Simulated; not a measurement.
# Mn2Br6Cs2, r2SCAN with spin-orbit coupling: a self-consistent calculation at fixed positions

Program: an electronic-structure code (development build), plane waves with its own PAW datasets. The cell matches entry 1532232 of the Crystallography Open Database, at 1.014 times its volume per atom.

## Input

Lengths are in Å, energies in eV and positions fractional. Keys for the starting density, mixing and convergence are left out.

```yaml
crystal:
  lattice:
    - [3.827336, 6.629139, 0.0]
    - [-3.827336, 6.629139, 0.0]
    - [0.0, 0.0, 6.550381]
  atoms:
    - { symbol: Mn, position: [0.0, 0.0, 0.0] }
    - { symbol: Mn, position: [0.0, 0.0, 0.5] }
    - { symbol: Br, position: [0.153, 0.153, 0.25] }
    - { symbol: Br, position: [0.847, 0.306, 0.75] }
    - { symbol: Br, position: [0.694, 0.153, 0.25] }
    - { symbol: Br, position: [0.847, 0.847, 0.75] }
    - { symbol: Br, position: [0.153, 0.694, 0.25] }
    - { symbol: Br, position: [0.306, 0.847, 0.75] }
    - { symbol: Cs, position: [0.3333, 0.3334, 0.75] }
    - { symbol: Cs, position: [0.6666, 0.6667, 0.25] }
kpoints:
  mp_grid: { grid: [3, 3, 3], shift: [0.0, 0.0, 0.5] }
magnetization:
  noncollinear: true
  spin_orbit: true
scf:
  occupations: { method: fermi_dirac, width: 0.1009 }
hamiltonian:
  pseudopotentials: { kind: paw_fr }
  xc: r2scan
basis:
  ecutwfc: 500
```

## Result

- Free energy: -35898.0124 eV per cell, -3589.8012 eV per atom (its zero depends on the PAW datasets)
- Energy extrapolated to zero smearing: -35897.8428 eV per cell
- Valence electrons: 90
- k-points at the start of the run: 8
- Spin: spinor wavefunctions, with every site's spin moment under 0.01 μB

Electrons near each atom are the smooth valence density's integral over a sphere (radii in Å: Mn 1.40, Br 1.40, Cs 1.40). The spheres may overlap, only waves up to 11 Å⁻¹ are summed, and the values aren't ionic charges.

| Atom | Electrons |
|---|---|
| Mn 1 | 14.14 |
| Mn 2 | 14.14 |
| Br 3 | 6.12 |
| Br 4 | 6.12 |
| Br 5 | 6.12 |
| Br 6 | 6.12 |
| Br 7 | 6.12 |
| Br 8 | 6.12 |
| Cs 9 | 6.67 |
| Cs 10 | 6.67 |

Long-wave Fourier components of the smooth valence density, as its integral over the cell times exp(-iG·r), in electrons:

| h k l | d, Å | Re | Im |
|---|---|---|---|
| 0 1 0 | 6.629 | 29.9 | 0.00 |
| 1 0 0 | 6.629 | 29.9 | 0.00 |
| 1 1 0 | 6.629 | 29.9 | 0.00 |
| 0 1 1 | 4.659 | 2.51 | 0.00 |
| 0 1 -1 | 4.659 | -2.51 | 0.00 |
| 1 0 1 | 4.659 | 2.51 | 0.00 |
| 1 0 -1 | 4.659 | -2.51 | 0.00 |
| 1 1 1 | 4.659 | -2.52 | 0.00 |
| 1 1 -1 | 4.659 | 2.52 | 0.00 |
| 1 -1 0 | 3.827 | 24.4 | 0.01 |
| 1 2 0 | 3.827 | 24.4 | 0.00 |
| 2 1 0 | 3.827 | 24.4 | 0.00 |
| 0 2 0 | 3.315 | 8.41 | 0.00 |
| 2 0 0 | 3.315 | 8.41 | 0.00 |

A later search on this cell and these settings reached a state 644 meV per atom lower, so the state above isn't the ground state.
